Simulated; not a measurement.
# NiHf2, PBEsol +U with spin-orbit coupling: a self-consistent calculation at fixed positions

Program: an electronic-structure code (development build), plane waves with its own PAW datasets. The cell is a known structure type with other elements put in, then strained and with its atoms displaced. It was generated, and needn't be a real material.

## Input

Lengths are in Å, energies in eV and positions fractional. Keys for the starting density, mixing and convergence are left out.

```yaml
crystal:
  lattice:
    - [0.043993, 3.131724, 0.073345]
    - [3.231466, 0.043993, -0.026824]
    - [1.683361, 1.463086, -5.303746]
  atoms:
    - { symbol: Ni, position: [0.98153, 0.014481, 0.0205], spin: 2, spin_axis: [0.01404, 0.99963, 0.02341] }
    - { symbol: Hf, position: [0.37417, 0.315384, 0.345844] }
    - { symbol: Hf, position: [0.7006, 0.691451, 0.658043] }
kpoints:
  mp_grid: { grid: [6, 6, 4], shift: [0.0, 0.0, 0.5] }
magnetization:
  noncollinear: true
  spin_orbit: true
scf:
  occupations: { method: fermi_dirac, width: 0.0145 }
hamiltonian:
  pseudopotentials: { kind: paw_fr }
  xc: pbesol
  hubbard:
    projectors: all-electron-ortho-atomic
    sites: [{ species: Ni, l: d, u_eff: 6.61 }]
basis:
  ecutwfc: 420
```

## Result

- Free energy: -37035.0258 eV per cell, -12345.0086 eV per atom (its zero depends on the PAW datasets)
- Energy extrapolated to zero smearing: -37035.0254 eV per cell
- Valence electrons: 70
- k-points at the start of the run: 144
- Spin: spinor wavefunctions
- Total spin moment of the cell: about (-0.2, 0.2, 0.7) μB

Electrons near each atom are the smooth valence density's integral over a sphere (radii in Å: Ni 1.38, Hf 1.40). The spheres may overlap, only waves up to 11 Å⁻¹ are summed, and the values aren't ionic charges. The spin moments are the program's own, under a smooth weight round each atom that overlaps its neighbours', so an atom can show some of a neighbour's spin and they needn't add up to the total.

| Atom | Electrons | Spin moment (x, y, z), μB |
|---|---|---|
| Ni 1 | 17.49 | -0.20, 0.23, 0.68 |
| Hf 2 | 24.28 | 0.00, 0.00, 0.00 |
| Hf 3 | 24.23 | 0.00, 0.00, 0.00 |

Eigenvalues of the Hubbard occupation matrices (spin and orbital together):

- Ni 1 3d: 0.07 0.94 0.95 0.95 0.96 0.96 0.96 0.96 0.97 0.99

Long-wave Fourier components of the smooth valence density, as its integral over the cell times exp(-iG·r), in electrons:

| h k l | d, Å | Re | Im |
|---|---|---|---|
| 0 0 1 | 5.322 | -8.91 | -1.80 |
| 0 1 1 | 3.106 | -6.30 | -2.35 |
| 0 1 0 | 3.076 | 0.34 | -0.98 |
| 1 0 0 | 3.040 | -4.07 | 5.82 |
| 1 0 1 | 2.964 | -0.55 | 3.39 |
| 0 0 2 | 2.661 | 0.40 | -2.99 |
| 0 1 2 | 2.410 | 40.6 | -5.46 |
| 1 0 -1 | 2.403 | 40.2 | -3.54 |
| 0 1 -1 | 2.368 | 40.1 | 0.19 |
| 1 0 2 | 2.293 | 38.2 | -8.74 |
| 1 1 1 | 2.280 | 38.3 | -8.57 |
| 1 -1 0 | 2.216 | 37.2 | -3.34 |
| 1 1 0 | 2.112 | -3.83 | 4.14 |
| 1 -1 -1 | 2.080 | -0.23 | 5.67 |

This state isn't known to be the ground state.
